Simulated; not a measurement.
# Pd3Mo3Tb3, r2SCAN: a self-consistent calculation at fixed positions

Program: an electronic-structure code (development build), plane waves with its own PAW datasets. The cell is a known structure type with other elements put in, then strained and with its atoms displaced. It was generated, and needn't be a real material.

## Input

Lengths are in Å, energies in eV and positions fractional. Keys for the starting density, mixing and convergence are left out.

```yaml
crystal:
  lattice:
    - [7.578369, -0.028631, -0.071179]
    - [-3.81398, 6.41848, -0.004611]
    - [-0.034391, -0.022428, 3.290029]
  atoms:
    - { symbol: Pd, position: [0.979052, 0.983897, 0.517412] }
    - { symbol: Pd, position: [0.347511, 0.659475, 0.026328] }
    - { symbol: Pd, position: [0.651269, 0.337684, 0.959903] }
    - { symbol: Mo, position: [0.229896, 0.995819, 0.919949] }
    - { symbol: Mo, position: [0.774608, 0.794227, 0.005737] }
    - { symbol: Mo, position: [0.981853, 0.22278, 0.008755] }
    - { symbol: Tb, position: [0.578807, 0.007529, 0.520275] }
    - { symbol: Tb, position: [0.399039, 0.404362, 0.49977] }
    - { symbol: Tb, position: [0.003978, 0.587071, 0.541052] }
kpoints:
  mp_grid: { grid: [3, 3, 6], shift: [0.0, 0.0, 0.5] }
magnetization:
  spin_polarized: false
scf:
  occupations: { method: fermi_dirac }
  lower_state_search: standard
hamiltonian:
  pseudopotentials: { kind: paw }
  xc: r2scan
basis:
  ecutwfc: 500
```

## Result

- Free energy: -65709.3908 eV per cell, -7301.0434 eV per atom (its zero depends on the PAW datasets)
- Energy extrapolated to zero smearing: -65709.1972 eV per cell
- Valence electrons: 153
- k-points at the start of the run: 27
- Spin: not polarised

Electrons near each atom are the smooth valence density's integral over a sphere (radii in Å: Pd 1.40, Mo 1.40, Tb 1.40). The spheres may overlap, only waves up to 11 Å⁻¹ are summed, and the values aren't ionic charges.

| Atom | Electrons |
|---|---|
| Pd 1 | 18.67 |
| Pd 2 | 17.59 |
| Pd 3 | 17.58 |
| Mo 4 | 12.88 |
| Mo 5 | 13.22 |
| Mo 6 | 12.85 |
| Tb 7 | 17.10 |
| Tb 8 | 17.10 |
| Tb 9 | 17.03 |

Long-wave Fourier components of the smooth valence density, as its integral over the cell times exp(-iG·r), in electrons:

| h k l | d, Å | Re | Im |
|---|---|---|---|
| 1 -1 0 | 6.544 | 4.83 | 1.56 |
| 1 0 0 | 6.499 | 1.30 | 0.97 |
| 0 1 0 | 6.404 | 5.06 | -0.07 |
| 2 -1 0 | 3.788 | 15.7 | -6.97 |
| 1 -2 0 | 3.732 | 17.9 | 7.13 |
| 1 1 0 | 3.707 | 17.1 | 16.0 |
| 0 0 1 | 3.289 | -0.21 | 10.5 |
| 2 -2 0 | 3.272 | 12.5 | 4.14 |
| 2 0 0 | 3.249 | 18.4 | 6.34 |
| 0 2 0 | 3.202 | 16.7 | 3.69 |
| 1 0 -1 | 2.963 | -5.86 | -0.56 |
| 1 -1 -1 | 2.951 | -12.2 | 4.93 |
| 0 1 -1 | 2.942 | -7.88 | -3.04 |
| 1 -1 1 | 2.927 | 6.29 | -0.94 |

This state isn't known to be the ground state.
